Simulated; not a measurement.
# F2CaSn2, r2SCAN: a self-consistent calculation at fixed positions

Program: an electronic-structure code (development build), plane waves with its own PAW datasets. The cell is a known structure type with other elements put in, at an estimated volume. It was generated, and needn't be a real material.

## Input

Lengths are in Å, energies in eV and positions fractional. Keys for the starting density, mixing and convergence are left out.

```yaml
crystal:
  lattice:
    - [0.0, 4.397702, 0.0]
    - [4.397702, 0.0, 0.0]
    - [2.198851, 2.198851, -5.661604]
  atoms:
    - { symbol: F, position: [0.38767, 0.38767, 0.22466] }
    - { symbol: F, position: [0.61233, 0.61233, 0.77534] }
    - { symbol: Ca, position: [0.0, 0.0, 0.0] }
    - { symbol: Sn, position: [0.75, 0.25, 0.5] }
    - { symbol: Sn, position: [0.25, 0.75, 0.5] }
kpoints:
  mp_grid: { grid: [5, 5, 3], shift: [0.0, 0.0, 0.0] }
magnetization:
  spin_polarized: false
scf:
  occupations: { method: fermi_dirac, width: 0.0674 }
  lower_state_search: "off"
hamiltonian:
  pseudopotentials: { kind: paw }
  xc: r2scan
basis:
  ecutwfc: 500
```

## Result

- Free energy: -15518.3112 eV per cell, -3103.6622 eV per atom (its zero depends on the PAW datasets)
- Energy extrapolated to zero smearing: -15518.2839 eV per cell
- Valence electrons: 52
- k-points at the start of the run: 24
- Spin: not polarised

Electrons near each atom are the smooth valence density's integral over a sphere (radii in Å: F 0.96, Ca 1.40, Sn 1.40). The spheres may overlap, only waves up to 11 Å⁻¹ are summed, and the values aren't ionic charges.

| Atom | Electrons |
|---|---|
| F 1 | 6.66 |
| F 2 | 6.66 |
| Ca 3 | 8.24 |
| Sn 4 | 12.10 |
| Sn 5 | 12.10 |

Long-wave Fourier components of the smooth valence density, as its integral over the cell times exp(-iG·r), in electrons:

| h k l | d, Å | Re | Im |
|---|---|---|---|
| 0 0 1 | 5.662 | -13.4 | 0.00 |
| 0 1 0 | 4.099 | -2.68 | 0.00 |
| 0 1 1 | 4.099 | -2.68 | 0.00 |
| 1 0 0 | 4.099 | -2.68 | 0.00 |
| 1 0 1 | 4.099 | -2.68 | 0.00 |
| 1 1 1 | 3.110 | 0.47 | 0.00 |
| 1 -1 0 | 3.110 | 0.47 | 0.00 |
| 0 1 2 | 2.864 | 10.7 | 0.00 |
| 0 1 -1 | 2.864 | 10.7 | 0.00 |
| 1 0 2 | 2.864 | 10.7 | 0.00 |
| 1 0 -1 | 2.864 | 10.7 | 0.00 |
| 0 0 2 | 2.831 | 10.4 | 0.00 |
| 1 1 0 | 2.726 | 21.7 | 0.00 |
| 1 1 2 | 2.726 | 21.7 | 0.00 |

This state isn't known to be the ground state.
